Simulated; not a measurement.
# CsHgCl3, LDA with spin-orbit coupling: a self-consistent calculation at fixed positions

Program: an electronic-structure code (development build), plane waves with its own PAW datasets. The cell is a known structure type with other elements put in, at an estimated volume. It was generated, and needn't be a real material.

## Input

Lengths are in Å, energies in eV and positions fractional. Keys for the starting density, mixing and convergence are left out.

```yaml
crystal:
  lattice:
    - [5.586906, 0.0, 0.0]
    - [0.0, 5.586906, 0.0]
    - [0.0, 0.0, 5.586906]
  atoms:
    - { symbol: Cs, position: [0.0, 0.0, 0.0] }
    - { symbol: Hg, position: [0.5, 0.5, 0.5] }
    - { symbol: Cl, position: [0.0, 0.5, 0.5] }
    - { symbol: Cl, position: [0.5, 0.0, 0.5] }
    - { symbol: Cl, position: [0.5, 0.5, 0.0] }
kpoints:
  mp_grid: { grid: [3, 3, 3], shift: [0.0, 0.0, 0.0] }
magnetization:
  noncollinear: true
  spin_orbit: true
scf:
  occupations: { method: fermi_dirac, width: 0.0784 }
hamiltonian:
  pseudopotentials: { kind: paw_fr }
  xc: lda
basis:
  ecutwfc: 420
```

## Result

- Free energy: -22207.9441 eV per cell, -4441.5888 eV per atom (its zero depends on the PAW datasets)
- Energy extrapolated to zero smearing: -22207.9312 eV per cell
- Valence electrons: 50
- k-points at the start of the run: 4
- Spin: spinor wavefunctions, with every site's spin moment under 0.01 μB

Electrons near each atom are the smooth valence density's integral over a sphere (radii in Å: Cs 1.40, Hg 1.40, Cl 1.28). The spheres may overlap, only waves up to 11 Å⁻¹ are summed, and the values aren't ionic charges.

| Atom | Electrons |
|---|---|
| Cs 1 | 6.65 |
| Hg 2 | 18.32 |
| Cl 3 | 6.08 |
| Cl 4 | 6.08 |
| Cl 5 | 6.08 |

Long-wave Fourier components of the smooth valence density, as its integral over the cell times exp(-iG·r), in electrons:

| h k l | d, Å | Re | Im |
|---|---|---|---|
| 0 0 1 | 5.587 | -16.6 | 0.00 |
| 0 1 0 | 5.587 | -16.6 | 0.00 |
| 1 0 0 | 5.587 | -16.6 | 0.00 |
| 0 1 1 | 3.950 | 14.7 | 0.00 |
| 0 1 -1 | 3.950 | 14.7 | 0.00 |
| 1 0 1 | 3.950 | 14.7 | 0.00 |
| 1 0 -1 | 3.950 | 14.7 | 0.00 |
| 1 1 0 | 3.950 | 14.7 | 0.00 |
| 1 -1 0 | 3.950 | 14.7 | 0.00 |
| 1 1 1 | 3.226 | 1.79 | 0.00 |
| 1 1 -1 | 3.226 | 1.79 | 0.00 |
| 1 -1 1 | 3.226 | 1.79 | 0.00 |
| 1 -1 -1 | 3.226 | 1.79 | 0.00 |
| 0 0 2 | 2.793 | 23.6 | 0.00 |

This state isn't known to be the ground state.
